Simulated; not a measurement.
# Sn2Tl2Se4, r2SCAN: a self-consistent calculation at fixed positions

Program: an electronic-structure code (development build), plane waves with its own PAW datasets. The cell is a known structure type with other elements put in, then strained and with its atoms displaced. It was generated, and needn't be a real material.

## Input

Lengths are in Å, energies in eV and positions fractional. Keys for the starting density, mixing and convergence are left out.

```yaml
crystal:
  lattice:
    - [-4.11049, 4.117806, 3.533502]
    - [4.057242, -4.034893, 3.372919]
    - [4.177087, 4.101489, -3.435718]
  atoms:
    - { symbol: Sn, position: [0.736413, 0.252608, 0.500986] }
    - { symbol: Sn, position: [0.240929, 0.748731, 0.499507] }
    - { symbol: Tl, position: [0.253798, 0.261548, 0.994922] }
    - { symbol: Tl, position: [0.739414, 0.724282, 0.986055] }
    - { symbol: Se, position: [0.670983, 0.170033, 0.840391] }
    - { symbol: Se, position: [0.160869, 0.315534, 0.483144] }
    - { symbol: Se, position: [0.338545, 0.829917, 0.158663] }
    - { symbol: Se, position: [0.825107, 0.671791, 0.513474] }
kpoints:
  mp_grid: { grid: [4, 4, 3], shift: [0.0, 0.0, 0.5] }
magnetization:
  spin_polarized: false
scf:
  occupations: { method: fermi_dirac }
  lower_state_search: "off"
hamiltonian:
  pseudopotentials: { kind: paw }
  xc: r2scan
basis:
  ecutwfc: 500
```

## Result

- Free energy: -56909.7007 eV per cell, -7113.7126 eV per atom (its zero depends on the PAW datasets)
- Energy extrapolated to zero smearing: -56909.6421 eV per cell
- Valence electrons: 118
- k-points at the start of the run: 26
- Spin: not polarised

Electrons near each atom are the smooth valence density's integral over a sphere (radii in Å: Sn 1.40, Tl 1.40, Se 1.40). The spheres may overlap, only waves up to 11 Å⁻¹ are summed, and the values aren't ionic charges.

| Atom | Electrons |
|---|---|
| Sn 1 | 12.25 |
| Sn 2 | 12.24 |
| Tl 3 | 11.15 |
| Tl 4 | 11.16 |
| Se 5 | 15.00 |
| Se 6 | 14.96 |
| Se 7 | 14.99 |
| Se 8 | 15.03 |

Long-wave Fourier components of the smooth valence density, as its integral over the cell times exp(-iG·r), in electrons:

| h k l | d, Å | Re | Im |
|---|---|---|---|
| 0 0 1 | 5.864 | -15.1 | 1.04 |
| 1 -1 0 | 5.769 | -14.3 | -1.30 |
| 1 0 0 | 5.350 | -1.52 | 0.96 |
| 1 0 -1 | 5.331 | 1.39 | -0.73 |
| 0 1 0 | 5.250 | -1.39 | -0.57 |
| 0 1 -1 | 5.224 | -0.47 | 0.49 |
| 1 -1 -1 | 4.116 | 6.97 | 0.63 |
| 1 -1 1 | 4.108 | 12.2 | 2.29 |
| 1 1 -1 | 3.452 | 13.8 | -0.36 |
| 1 0 1 | 3.282 | -37.2 | -0.16 |
| 1 0 -2 | 3.269 | 30.0 | -0.71 |
| 2 -1 0 | 3.267 | 35.9 | 0.50 |
| 2 -1 -1 | 3.265 | -32.5 | -0.41 |
| 0 1 1 | 3.260 | 29.1 | 0.21 |

This state isn't known to be the ground state.
